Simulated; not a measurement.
# BaVO3, a composed functional: a self-consistent calculation at fixed positions

Program: an electronic-structure code (development build), plane waves with its own PAW datasets. The cell is a known structure type with other elements put in, at an estimated volume. It was generated, and needn't be a real material.

## Input

Lengths are in Å, energies in eV and positions fractional. Keys for the starting density, mixing and convergence are left out.

```yaml
crystal:
  lattice:
    - [-3.96396826, 0.0, 0.0]
    - [0.0, -2.82087515, 2.82833079]
    - [0.0, 2.82087515, 2.82833079]
  atoms:
    - { symbol: Ba, position: [0.0, 0.0, 0.0] }
    - { symbol: V, position: [0.5, 0.5169, 0.5169], spin: 2.0 }
    - { symbol: O, position: [0.0, 0.401, 0.401] }
    - { symbol: O, position: [0.5, 0.9926, 0.5046] }
    - { symbol: O, position: [0.5, 0.5046, 0.9926] }
kpoints:
  mp_grid: { grid: [5, 5, 5], shift: [0, 0, 0] }
magnetization:
  spin_polarized: true
scf:
  occupations: { method: fermi_dirac, width: 0.0222 }
hamiltonian:
  pseudopotentials: { kind: paw }
  xc:
    exchange: pbe
    correlation: pbe
    exx: [{ coeff: 0.338, omega: 0.625 }, { coeff: 0.033 }]
basis:
  ecutwfc: 420
```

## Result

- Free energy: -10572.6662 eV per cell, -2114.5332 eV per atom (its zero depends on the PAW datasets)
- Energy extrapolated to zero smearing: -10572.6662 eV per cell
- Valence electrons: 41
- k-points at the start of the run: 27
- Spin: collinear
- Total spin moment of the cell: about 1.0 μB

Electrons near each atom are the smooth valence density's integral over a sphere (radii in Å: Ba 1.40, V 1.40, O 0.95). The spheres may overlap, only waves up to 11 Å⁻¹ are summed, and the values aren't ionic charges. The spin moments are the program's own, from other spheres that don't overlap.

| Atom | Electrons | Spin moment, μB |
|---|---|---|
| Ba 1 | 7.52 | 0.00 |
| V 2 | 12.65 | 0.82 |
| O 3 | 5.72 | 0.00 |
| O 4 | 5.73 | -0.02 |
| O 5 | 5.73 | -0.02 |

Long-wave Fourier components of the smooth valence density, as the integral over the cell of the density times exp(-iG·r), in electrons:

| h k l | d, Å | Re | Im |
|---|---|---|---|
| 0 0 1 | 3.995 | -8.48 | -1.60 |
| 0 1 0 | 3.995 | -8.48 | -1.60 |
| 1 0 0 | 3.964 | -9.43 | 0.00 |
| 0 1 1 | 2.828 | 3.42 | 2.34 |
| 0 1 -1 | 2.821 | 6.40 | 0.00 |
| 1 0 1 | 2.814 | 7.18 | -3.71 |
| 1 0 -1 | 2.814 | 7.18 | 3.71 |
| 1 1 0 | 2.814 | 7.18 | -3.71 |
| 1 -1 0 | 2.814 | 7.18 | 3.71 |
| 1 1 1 | 2.302 | 3.76 | 5.05 |
| 1 -1 -1 | 2.302 | 3.76 | -5.05 |
| 1 1 -1 | 2.298 | 6.10 | 0.00 |
| 1 -1 1 | 2.298 | 6.10 | 0.00 |
| 0 0 2 | 1.997 | 13.4 | 1.82 |

This state isn't known to be the ground state. A hybrid can settle in a wrong state on a partly filled d or f shell, so these values are doubtful.
